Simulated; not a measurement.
# Sn3Ni, PBE: a self-consistent calculation at fixed positions

Program: an electronic-structure code (development build), plane waves with its own PAW datasets. The system is an isolated atom, molecule or cluster in a periodic box.

## Input

Lengths are in Å, energies in eV and positions fractional. Keys for the starting density, mixing and convergence are left out.

```yaml
crystal:
  lattice:
    - [10.484879, 0.0, 0.0]
    - [0.0, 12.000517, 0.0]
    - [0.0, 0.0, 10.500702]
  atoms:
    - { symbol: Sn, position: [0.372740552, 0.325664275, 0.62782112] }
    - { symbol: Sn, position: [0.627259448, 0.468748583, 0.37217888] }
    - { symbol: Ni, position: [0.453091109, 0.491934942, 0.520513888] }
    - { symbol: Sn, position: [0.411512861, 0.674335725, 0.612802736] }
kpoints:
  mp_grid: { grid: [1, 1, 1], shift: [0.0, 0.0, 0.0] }
magnetization:
  spin_polarized: false
scf:
  occupations: { method: fermi_dirac, width: 0.0762 }
  lower_state_search: "off"
hamiltonian:
  pseudopotentials: { kind: paw }
  xc: pbe
basis:
  ecutwfc: 420
```

## Result

- Free energy: -23906.0441 eV per cell, -5976.5110 eV per atom (its zero depends on the PAW datasets)
- Energy extrapolated to zero smearing: -23905.9044 eV per cell
- Valence electrons: 60
- k-points at the start of the run: 1
- Spin: not polarised

Electrons near each atom are the smooth valence density's integral over a sphere (radii in Å: Sn 1.40, Ni 1.38). The spheres may overlap, only waves up to 11 Å⁻¹ are summed, and the values aren't ionic charges.

| Atom | Electrons |
|---|---|
| Sn 1 | 12.06 |
| Sn 2 | 12.07 |
| Ni 3 | 17.62 |
| Sn 4 | 12.06 |

Long-wave Fourier components of the smooth valence density, as its integral over the cell times exp(-iG·r), in electrons:

| h k l | d, Å | Re | Im |
|---|---|---|---|
| 0 1 0 | 12.001 | -43.1 | -3.51 |
| 0 0 1 | 10.501 | -45.8 | 10.9 |
| 1 0 0 | 10.485 | -46.5 | -12.1 |
| 0 1 1 | 7.902 | 33.3 | 0.63 |
| 0 1 -1 | 7.902 | 35.1 | 3.08 |
| 1 1 0 | 7.896 | 33.5 | 4.17 |
| 1 -1 0 | 7.896 | 34.7 | 2.48 |
| 1 0 1 | 7.420 | 54.3 | 0.90 |
| 1 0 -1 | 7.420 | 18.7 | 19.0 |
| 1 1 1 | 6.311 | -37.6 | -5.28 |
| 1 1 -1 | 6.311 | -18.0 | -3.10 |
| 1 -1 1 | 6.311 | -41.1 | 1.37 |
| 1 -1 -1 | 6.311 | -15.1 | -8.76 |
| 0 2 0 | 6.000 | 14.0 | 6.22 |

This state isn't known to be the ground state.
